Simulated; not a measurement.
# Al2Ge2Yb, PBE: a self-consistent calculation at fixed positions

Program: an electronic-structure code (development build), plane waves with its own PAW datasets. The cell is a crystal's, with a point defect. It was generated, and needn't be a real material.

## Input

Lengths are in Å, energies in eV and positions fractional. Keys for the starting density, mixing and convergence are left out.

```yaml
crystal:
  lattice:
    - [2.132092, 3.665321, -0.021096]
    - [-2.086478, 3.638986, -0.026297]
    - [0.008799, -0.046285, 7.280888]
  atoms:
    - { symbol: Al, position: [0.001414, 0.009917, 0.00093] }
    - { symbol: Ge, position: [0.335182, 0.33162, 0.266576] }
    - { symbol: Ge, position: [0.670563, 0.66454, 0.747481] }
    - { symbol: Al, position: [0.337303, 0.328143, 0.630989] }
    - { symbol: Yb, position: [0.666768, 0.662502, 0.373643] }
kpoints:
  mp_grid: { grid: [5, 5, 3], shift: [0.0, 0.0, 0.5] }
magnetization:
  spin_polarized: false
scf:
  occupations: { method: fermi_dirac }
  lower_state_search: "off"
hamiltonian:
  pseudopotentials: { kind: paw }
  xc: pbe
basis:
  ecutwfc: 420
```

## Result

- Free energy: -23459.0528 eV per cell, -4691.8106 eV per atom (its zero depends on the PAW datasets)
- Energy extrapolated to zero smearing: -23458.9700 eV per cell
- Valence electrons: 58
- k-points at the start of the run: 38
- Spin: not polarised

Electrons near each atom are the smooth valence density's integral over a sphere (radii in Å: Al 1.40, Ge 1.40, Yb 1.40). The spheres may overlap, only waves up to 11 Å⁻¹ are summed, and the values aren't ionic charges.

| Atom | Electrons |
|---|---|
| Al 1 | 1.63 |
| Ge 2 | 13.26 |
| Ge 3 | 13.05 |
| Al 4 | 2.14 |
| Yb 5 | 22.39 |

Long-wave Fourier components of the smooth valence density, as its integral over the cell times exp(-iG·r), in electrons:

| h k l | d, Å | Re | Im |
|---|---|---|---|
| 0 0 1 | 7.280 | -16.4 | -14.1 |
| 1 0 0 | 3.673 | -19.4 | 15.2 |
| 1 1 0 | 3.652 | -19.1 | -15.2 |
| 0 0 2 | 3.640 | -20.7 | 19.1 |
| 0 1 0 | 3.633 | -19.8 | 14.5 |
| 1 0 -1 | 3.285 | 14.2 | -15.5 |
| 1 1 -1 | 3.281 | 0.94 | 3.92 |
| 1 0 1 | 3.274 | 0.93 | -3.15 |
| 0 1 -1 | 3.262 | 14.4 | -15.1 |
| 1 1 1 | 3.247 | 13.5 | 14.8 |
| 0 1 1 | 3.240 | 1.05 | -3.20 |
| 1 1 -2 | 2.595 | -2.36 | 8.11 |
| 1 0 -2 | 2.591 | 20.0 | 7.65 |
| 0 1 -2 | 2.583 | 19.9 | 8.20 |

This state isn't known to be the ground state.
